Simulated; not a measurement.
# Mo4Si2C8, a composed functional: a self-consistent calculation at fixed positions

Program: an electronic-structure code (development build), plane waves with its own PAW datasets. The cell is a known structure type with other elements put in, at an estimated volume. It was generated, and needn't be a real material.

## Input

Lengths are in Å, energies in eV and positions fractional. Keys for the starting density, mixing and convergence are left out.

```yaml
crystal:
  lattice:
    - [-2.92030779, 0.0, 4.91310289]
    - [2.92030779, 0.0, 4.91310289]
    - [2.92030779, 5.72025844, 0.0]
  atoms:
    - { symbol: Mo, position: [0.4816, 0.4816, 0.25] }
    - { symbol: Mo, position: [0.7684, 0.7684, 0.25] }
    - { symbol: Mo, position: [0.5184, 0.5184, 0.75] }
    - { symbol: Mo, position: [0.2316, 0.2316, 0.75] }
    - { symbol: Si, position: [0.125, 0.125, 0.25] }
    - { symbol: Si, position: [0.875, 0.875, 0.75] }
    - { symbol: C, position: [0.3229, 0.1401, 0.0976] }
    - { symbol: C, position: [0.1401, 0.3229, 0.4024] }
    - { symbol: C, position: [0.2623, 0.7747, 0.4024] }
    - { symbol: C, position: [0.7747, 0.2623, 0.0976] }
    - { symbol: C, position: [0.6771, 0.8599, 0.9024] }
    - { symbol: C, position: [0.8599, 0.6771, 0.5976] }
    - { symbol: C, position: [0.7377, 0.2253, 0.5976] }
    - { symbol: C, position: [0.2253, 0.7377, 0.9024] }
kpoints:
  mp_grid: { grid: [4, 4, 3], shift: [0.5, 0.5, 0.0] }
magnetization:
  spin_polarized: false
scf:
  occupations: { method: fermi_dirac, width: 0.0102 }
  lower_state_search: "off"
hamiltonian:
  pseudopotentials: { kind: paw }
  xc: { exchange: { rpw86: 0.69, b88: 0.31 }, correlation: pbe }
basis:
  ecutwfc: 420
```

## Result

- Free energy: -23253.4865 eV per cell, -1660.9633 eV per atom (its zero depends on the PAW datasets)
- Energy extrapolated to zero smearing: -23253.4854 eV per cell
- Valence electrons: 96
- k-points at the start of the run: 16
- Spin: not polarised

Electrons near each atom are the smooth valence density's integral over a sphere (radii in Å: Mo 1.40, Si 1.40, C 1.06). The spheres may overlap, only waves up to 11 Å⁻¹ are summed, and the values aren't ionic charges.

| Atom | Electrons |
|---|---|
| Mo 1 | 12.82 |
| Mo 2 | 12.82 |
| Mo 3 | 12.82 |
| Mo 4 | 12.82 |
| Si 5 | 6.06 |
| Si 6 | 6.06 |
| C 7 | 4.01 |
| C 8 | 4.01 |
| C 9 | 4.01 |
| C 10 | 4.01 |
| C 11 | 4.01 |
| C 12 | 4.01 |
| C 13 | 4.01 |
| C 14 | 4.01 |

Long-wave Fourier components of the smooth valence density, as its integral over the cell times exp(-iG·r), in electrons:

| h k l | d, Å | Re | Im |
|---|---|---|---|
| 1 0 0 | 4.597 | -13.4 | 0.00 |
| 1 0 -1 | 4.597 | -13.4 | 0.00 |
| 0 1 0 | 4.597 | -13.4 | 0.00 |
| 0 1 1 | 4.597 | 13.4 | 0.00 |
| 1 1 1 | 3.727 | 1.64 | 0.00 |
| 1 1 -1 | 3.727 | -1.64 | 0.00 |
| 1 0 1 | 3.037 | 3.91 | 0.00 |
| 0 1 2 | 3.037 | 3.91 | 0.00 |
| 0 1 -1 | 3.037 | -3.91 | 0.00 |
| 1 0 -2 | 3.037 | 3.91 | 0.00 |
| 0 0 2 | 2.860 | -24.6 | 0.00 |
| 1 2 0 | 2.772 | -21.5 | 0.00 |
| 1 2 1 | 2.772 | -21.5 | 0.00 |
| 2 1 0 | 2.772 | -21.5 | 0.00 |

This state isn't known to be the ground state.
